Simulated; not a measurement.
# Ni4Sb4Se4, a composed functional: a self-consistent calculation at fixed positions

Program: an electronic-structure code (development build), plane waves with its own PAW datasets. The cell is disordered. It was generated, and needn't be a real material.

## Input

Lengths are in Å, energies in eV and positions fractional. Keys for the starting density, mixing and convergence are left out.

```yaml
crystal:
  lattice:
    - [7.393832, -0.273493, 0.240961]
    - [0.247368, 5.679506, -0.153652]
    - [-1.996691, 0.66156, 5.700382]
  atoms:
    - { symbol: Ni, position: [0.120152, 0.958712, 0.547131] }
    - { symbol: Ni, position: [0.307422, 0.622172, 0.415091] }
    - { symbol: Ni, position: [0.016669, 0.363616, 0.683082] }
    - { symbol: Ni, position: [0.242958, 0.920178, 0.030282] }
    - { symbol: Sb, position: [0.529137, 0.041523, 0.845917] }
    - { symbol: Sb, position: [0.380022, 0.485128, 0.938139] }
    - { symbol: Sb, position: [0.466089, 0.201929, 0.371669] }
    - { symbol: Sb, position: [0.610698, 0.770951, 0.28683] }
    - { symbol: Se, position: [0.023285, 0.224634, 0.143999] }
    - { symbol: Se, position: [0.943371, 0.622849, 0.279414] }
    - { symbol: Se, position: [0.75084, 0.526445, 0.852973] }
    - { symbol: Se, position: [0.877581, 0.954846, 0.795858] }
kpoints:
  mp_grid: { grid: [3, 3, 3], shift: [0.5, 0.5, 0.5] }
magnetization:
  spin_polarized: false
scf:
  occupations: { method: gaussian, width: 0.2647 }
  lower_state_search: "off"
hamiltonian:
  pseudopotentials: { kind: paw }
  xc: { exchange: { rpbe: 0.11, rpw86: 0.89 }, correlation: pbe }
basis:
  ecutwfc: 420
```

## Result

- Free energy: -71571.7177 eV per cell, -5964.3098 eV per atom (its zero depends on the PAW datasets)
- Energy extrapolated to zero smearing: -71571.5492 eV per cell
- Valence electrons: 196
- k-points at the start of the run: 14
- Spin: not polarised

Electrons near each atom are the smooth valence density's integral over a sphere (radii in Å: Ni 1.38, Sb 1.40, Se 1.40). The spheres may overlap, only waves up to 11 Å⁻¹ are summed, and the values aren't ionic charges.

| Atom | Electrons |
|---|---|
| Ni 1 | 17.25 |
| Ni 2 | 17.36 |
| Ni 3 | 17.25 |
| Ni 4 | 17.45 |
| Sb 5 | 13.14 |
| Sb 6 | 13.08 |
| Sb 7 | 13.12 |
| Sb 8 | 13.19 |
| Se 9 | 14.94 |
| Se 10 | 15.08 |
| Se 11 | 14.96 |
| Se 12 | 15.02 |

Long-wave Fourier components of the smooth valence density, as its integral over the cell times exp(-iG·r), in electrons:

| h k l | d, Å | Re | Im |
|---|---|---|---|
| 1 0 0 | 7.055 | 17.0 | -19.4 |
| 0 0 1 | 5.777 | 5.32 | 1.99 |
| 0 1 0 | 5.671 | 4.52 | 9.39 |
| 1 0 -1 | 5.330 | 8.06 | -0.64 |
| 1 1 0 | 4.482 | 0.33 | -18.6 |
| 1 -1 0 | 4.361 | 0.86 | -1.92 |
| 0 1 1 | 4.206 | 20.6 | 2.29 |
| 1 -1 -1 | 3.979 | 4.46 | -6.39 |
| 1 0 1 | 3.925 | -22.3 | 21.2 |
| 0 1 -1 | 3.905 | -10.6 | -13.7 |
| 1 1 -1 | 3.795 | -3.08 | -21.4 |
| 2 0 0 | 3.528 | 19.3 | 7.87 |
| 2 0 -1 | 3.522 | -11.8 | 17.8 |
| 1 1 1 | 3.332 | -3.04 | -8.15 |

This state isn't known to be the ground state.
